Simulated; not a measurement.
# F8Li2Pt2, PBE: a self-consistent calculation at fixed positions

Program: an electronic-structure code (development build), plane waves with its own PAW datasets. The cell is a known structure type with other elements put in, then strained and with its atoms displaced. It was generated, and needn't be a real material.

## Input

Lengths are in Å, energies in eV and positions fractional. Keys for the starting density, mixing and convergence are left out.

```yaml
crystal:
  lattice:
    - [0.101049, 5.181401, -0.038022]
    - [5.588241, -2.48609, -0.122567]
    - [2.494494, 0.078371, -4.865869]
  atoms:
    - { symbol: F, position: [0.183443, 0.225777, 0.826438] }
    - { symbol: F, position: [0.00042, 0.793193, 0.65727] }
    - { symbol: F, position: [0.809893, 0.784609, 0.165303] }
    - { symbol: F, position: [0.020223, 0.215824, 0.334747] }
    - { symbol: Li, position: [0.002654, 0.982668, 0.761034] }
    - { symbol: Li, position: [0.017448, 0.001853, 0.247445] }
    - { symbol: F, position: [0.459017, 0.811647, 0.536021] }
    - { symbol: F, position: [0.671422, 0.222939, 0.953442] }
    - { symbol: F, position: [0.547056, 0.20758, 0.46667] }
    - { symbol: F, position: [0.328548, 0.775087, 0.031601] }
    - { symbol: Pt, position: [0.505541, 0.497026, 0.50643] }
    - { symbol: Pt, position: [0.019256, 0.501724, 0.988019] }
kpoints:
  mp_grid: { grid: [4, 4, 4], shift: [0.5, 0.5, 0.5] }
magnetization:
  spin_polarized: false
scf:
  occupations: { method: fermi_dirac }
  lower_state_search: "off"
hamiltonian:
  pseudopotentials: { kind: paw }
  xc: pbe
basis:
  ecutwfc: 420
```

## Result

- Free energy: -31917.1777 eV per cell, -2659.7648 eV per atom (its zero depends on the PAW datasets)
- Energy extrapolated to zero smearing: -31917.0149 eV per cell
- Valence electrons: 98
- k-points at the start of the run: 32
- Spin: not polarised

Electrons near each atom are the smooth valence density's integral over a sphere (radii in Å: F 0.96, Li 1.40, Pt 1.40). The spheres may overlap, only waves up to 11 Å⁻¹ are summed, and the values aren't ionic charges.

| Atom | Electrons |
|---|---|
| F 1 | 6.77 |
| F 2 | 6.80 |
| F 3 | 6.76 |
| F 4 | 6.77 |
| Li 5 | 6.26 |
| Li 6 | 5.83 |
| F 7 | 6.60 |
| F 8 | 6.61 |
| F 9 | 6.64 |
| F 10 | 6.66 |
| Pt 11 | 16.98 |
| Pt 12 | 17.12 |

Long-wave Fourier components of the smooth valence density, as its integral over the cell times exp(-iG·r), in electrons:

| h k l | d, Å | Re | Im |
|---|---|---|---|
| 0 1 0 | 4.952 | -12.7 | -0.27 |
| 0 0 1 | 4.801 | -0.51 | 2.32 |
| 0 1 1 | 4.770 | -1.62 | -0.56 |
| 1 0 0 | 4.641 | 3.69 | -1.94 |
| 1 -1 0 | 4.538 | 1.51 | 0.59 |
| 1 0 1 | 3.817 | 34.2 | -1.39 |
| 1 -1 -1 | 3.704 | -31.5 | 4.42 |
| 1 1 1 | 3.045 | -21.5 | 2.08 |
| 1 0 -1 | 3.002 | 16.5 | -1.48 |
| 1 -1 1 | 3.002 | -15.9 | 1.25 |
| 1 -2 -1 | 2.931 | 24.6 | -1.98 |
| 0 1 -1 | 2.836 | -2.36 | 1.68 |
| 1 1 0 | 2.819 | 4.56 | 1.15 |
| 0 2 1 | 2.816 | -3.06 | -0.82 |

This state isn't known to be the ground state.
